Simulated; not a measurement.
# Cl4Pd2, r2SCAN: a self-consistent calculation at fixed positions

Program: an electronic-structure code (development build), plane waves with its own PAW datasets. The system is an isolated atom, molecule or cluster in a periodic box.

## Input

Lengths are in Å, energies in eV and positions fractional. Keys for the starting density, mixing and convergence are left out.

```yaml
crystal:
  lattice:
    - [12.761413, 0.0, 0.0]
    - [0.0, 14.583555, 0.0]
    - [0.0, 0.0, 13.271282]
  atoms:
    - { symbol: Cl, position: [0.586134051, 0.502748043, 0.505284187] }
    - { symbol: Pd, position: [0.492969629, 0.435620625, 0.372490895] }
    - { symbol: Pd, position: [0.455320042, 0.607304791, 0.522229458] }
    - { symbol: Cl, position: [0.541028066, 0.675634694, 0.643561228] }
    - { symbol: Cl, position: [0.629320111, 0.324365306, 0.356438772] }
    - { symbol: Cl, position: [0.370679889, 0.530622412, 0.398357966] }
kpoints:
  mp_grid: { grid: [1, 1, 1], shift: [0.0, 0.0, 0.0] }
magnetization:
  spin_polarized: false
scf:
  occupations: { method: fermi_dirac }
  lower_state_search: "off"
hamiltonian:
  pseudopotentials: { kind: paw }
  xc: r2scan
basis:
  ecutwfc: 500
```

## Result

- Free energy: -18305.7628 eV per cell, -3050.9605 eV per atom (its zero depends on the PAW datasets)
- Energy extrapolated to zero smearing: -18305.7309 eV per cell
- Valence electrons: 64
- k-points at the start of the run: 1
- Spin: not polarised

Electrons near each atom are the smooth valence density's integral over a sphere (radii in Å: Cl 1.28, Pd 1.40). The spheres may overlap, only waves up to 11 Å⁻¹ are summed, and the values aren't ionic charges.

| Atom | Electrons |
|---|---|
| Cl 1 | 6.19 |
| Pd 2 | 17.32 |
| Pd 3 | 17.37 |
| Cl 4 | 6.24 |
| Cl 5 | 6.13 |
| Cl 6 | 6.46 |

Long-wave Fourier components of the smooth valence density, as its integral over the cell times exp(-iG·r), in electrons:

| h k l | d, Å | Re | Im |
|---|---|---|---|
| 0 1 0 | 14.584 | -49.4 | 5.39 |
| 0 0 1 | 13.271 | -50.0 | -13.9 |
| 1 0 0 | 12.761 | -55.8 | -0.12 |
| 0 1 1 | 9.815 | 24.6 | 6.09 |
| 0 1 -1 | 9.815 | 54.4 | -19.9 |
| 1 1 0 | 9.604 | 49.6 | -3.44 |
| 1 -1 0 | 9.604 | 37.0 | 8.79 |
| 1 0 1 | 9.199 | 43.5 | 12.4 |
| 1 0 -1 | 9.199 | 44.1 | -9.36 |
| 1 1 1 | 7.780 | -25.0 | -10.9 |
| 1 1 -1 | 7.780 | -54.3 | 19.7 |
| 1 -1 1 | 7.780 | -41.1 | -16.1 |
| 1 -1 -1 | 7.780 | -18.5 | -3.16 |
| 0 2 0 | 7.292 | 19.4 | -6.70 |

This state isn't known to be the ground state.
